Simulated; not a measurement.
# Ag2Sm2, PBE: a self-consistent calculation at fixed positions

Program: an electronic-structure code (development build), plane waves with its own PAW datasets. The cell matches entry 1509544 of the Crystallography Open Database, at 1.034 times its volume per atom.

## Input

Lengths are in Å, energies in eV and positions fractional. Keys for the starting density, mixing and convergence are left out.

```yaml
crystal:
  lattice:
    - [3.71429519, 3.71429519, 0.0]
    - [3.71429519, -3.71429519, 0.0]
    - [0.0, 0.0, 3.71429519]
  atoms:
    - { symbol: Ag, position: [0.0, 0.0, 0.0] }
    - { symbol: Ag, position: [0.5, 0.5, 0.0] }
    - { symbol: Sm, position: [0.0, 0.5, 0.5] }
    - { symbol: Sm, position: [0.5, 0.0, 0.5] }
kpoints:
  mp_grid: { grid: [4, 4, 5], shift: [0.5, 0.5, 0.5] }
magnetization:
  spin_polarized: true
scf:
  occupations: { method: fermi_dirac }
hamiltonian:
  pseudopotentials: { kind: paw }
  xc: pbe
basis:
  ecutwfc: 420
```

## Result

- Free energy: -31671.4964 eV per cell, -7917.8741 eV per atom (its zero depends on the PAW datasets)
- Energy extrapolated to zero smearing: -31671.2544 eV per cell
- Valence electrons: 70
- k-points at the start of the run: 9
- Spin: collinear
- Total spin moment of the cell: about 12.2 μB

Electrons near each atom are the smooth valence density's integral over a sphere (radii in Å: Ag 1.40, Sm 1.40). The spheres may overlap, only waves up to 11 Å⁻¹ are summed, and the values aren't ionic charges. The spin moments are the program's own, from other spheres that don't overlap.

| Atom | Electrons | Spin moment, μB |
|---|---|---|
| Ag 1 | 18.10 | 0.06 |
| Ag 2 | 18.10 | 0.06 |
| Sm 3 | 13.76 | 5.74 |
| Sm 4 | 13.76 | 5.74 |

Long-wave Fourier components of the smooth valence density, as its integral over the cell times exp(-iG·r), in electrons:

| h k l | d, Å | Re | Im |
|---|---|---|---|
| 0 0 1 | 3.714 | 8.06 | 0.00 |
| 1 1 0 | 3.714 | 8.06 | 0.00 |
| 1 -1 0 | 3.714 | 8.06 | 0.00 |
| 0 2 0 | 2.626 | 37.9 | 0.00 |
| 1 1 1 | 2.626 | 37.9 | 0.00 |
| 1 1 -1 | 2.626 | 37.9 | 0.00 |
| 1 -1 1 | 2.626 | 37.9 | 0.00 |
| 1 -1 -1 | 2.626 | 37.9 | 0.00 |
| 2 0 0 | 2.626 | 37.9 | 0.00 |
| 0 2 1 | 2.144 | 6.32 | 0.00 |
| 0 2 -1 | 2.144 | 6.32 | 0.00 |
| 2 0 1 | 2.144 | 6.32 | 0.00 |
| 2 0 -1 | 2.144 | 6.32 | 0.00 |
| 0 0 2 | 1.857 | 24.0 | 0.00 |

This state isn't known to be the ground state. An open f shell has many self-consistent states, and a run often ends in a higher one.
